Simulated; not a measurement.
# Br8Zn4, a composed functional: a self-consistent calculation at fixed positions

Program: an electronic-structure code (development build), plane waves with its own PAW datasets. The cell is a known structure type with other elements put in, at an estimated volume. It was generated, and needn't be a real material.

## Input

Lengths are in Å, energies in eV and positions fractional. Keys for the starting density, mixing and convergence are left out.

```yaml
crystal:
  lattice:
    - [6.752544, 0.0, 0.0]
    - [0.0, 7.310198, 0.0]
    - [-1.025521, 0.0, 6.894834]
  atoms:
    - { symbol: Br, position: [0.401, 0.109, 0.216] }
    - { symbol: Br, position: [0.599, 0.609, 0.284] }
    - { symbol: Br, position: [0.599, 0.891, 0.784] }
    - { symbol: Br, position: [0.401, 0.391, 0.716] }
    - { symbol: Zn, position: [0.214, 0.447, 0.305] }
    - { symbol: Zn, position: [0.786, 0.947, 0.195] }
    - { symbol: Zn, position: [0.786, 0.553, 0.695] }
    - { symbol: Zn, position: [0.214, 0.053, 0.805] }
    - { symbol: Br, position: [0.923, 0.27, 0.005] }
    - { symbol: Br, position: [0.077, 0.77, 0.495] }
    - { symbol: Br, position: [0.077, 0.73, 0.995] }
    - { symbol: Br, position: [0.923, 0.23, 0.505] }
kpoints:
  mp_grid: { grid: [3, 3, 3], shift: [0.5, 0.0, 0.5] }
magnetization:
  spin_polarized: false
scf:
  occupations: { method: fermi_dirac }
  lower_state_search: "off"
hamiltonian:
  pseudopotentials: { kind: paw }
  xc: { exchange: r2scan, correlation: pbesol }
basis:
  ecutwfc: 500
```

## Result

- Free energy: -35721.8285 eV per cell, -2976.8190 eV per atom (its zero depends on the PAW datasets)
- Energy extrapolated to zero smearing: -35721.8284 eV per cell
- Valence electrons: 104
- k-points at the start of the run: 10
- Spin: not polarised

Electrons near each atom are the smooth valence density's integral over a sphere (radii in Å: Br 1.40, Zn 1.40). The spheres may overlap, only waves up to 11 Å⁻¹ are summed, and the values aren't ionic charges.

| Atom | Electrons |
|---|---|
| Br 1 | 6.02 |
| Br 2 | 6.02 |
| Br 3 | 6.02 |
| Br 4 | 6.02 |
| Zn 5 | 10.53 |
| Zn 6 | 10.53 |
| Zn 7 | 10.53 |
| Zn 8 | 10.53 |
| Br 9 | 6.03 |
| Br 10 | 6.03 |
| Br 11 | 6.03 |
| Br 12 | 6.03 |

Long-wave Fourier components of the smooth valence density, as its integral over the cell times exp(-iG·r), in electrons:

| h k l | d, Å | Re | Im |
|---|---|---|---|
| 1 0 0 | 6.679 | 11.2 | 0.00 |
| 0 1 1 | 5.016 | 13.7 | 0.00 |
| 0 1 -1 | 5.016 | 13.7 | 0.00 |
| 1 1 0 | 4.931 | -10.9 | 0.00 |
| 1 -1 0 | 4.931 | 10.9 | 0.00 |
| 1 1 -1 | 4.234 | -26.7 | 0.00 |
| 1 -1 -1 | 4.234 | -26.7 | 0.00 |
| 1 1 1 | 3.819 | 23.4 | 0.00 |
| 1 -1 1 | 3.819 | 23.4 | 0.00 |
| 0 2 0 | 3.655 | 16.5 | 0.00 |
| 0 0 2 | 3.447 | -26.0 | 0.00 |
| 2 0 0 | 3.340 | -19.2 | 0.00 |
| 1 0 -2 | 3.265 | -3.27 | 0.00 |
| 0 2 1 | 3.229 | 7.74 | 0.00 |

This state isn't known to be the ground state.
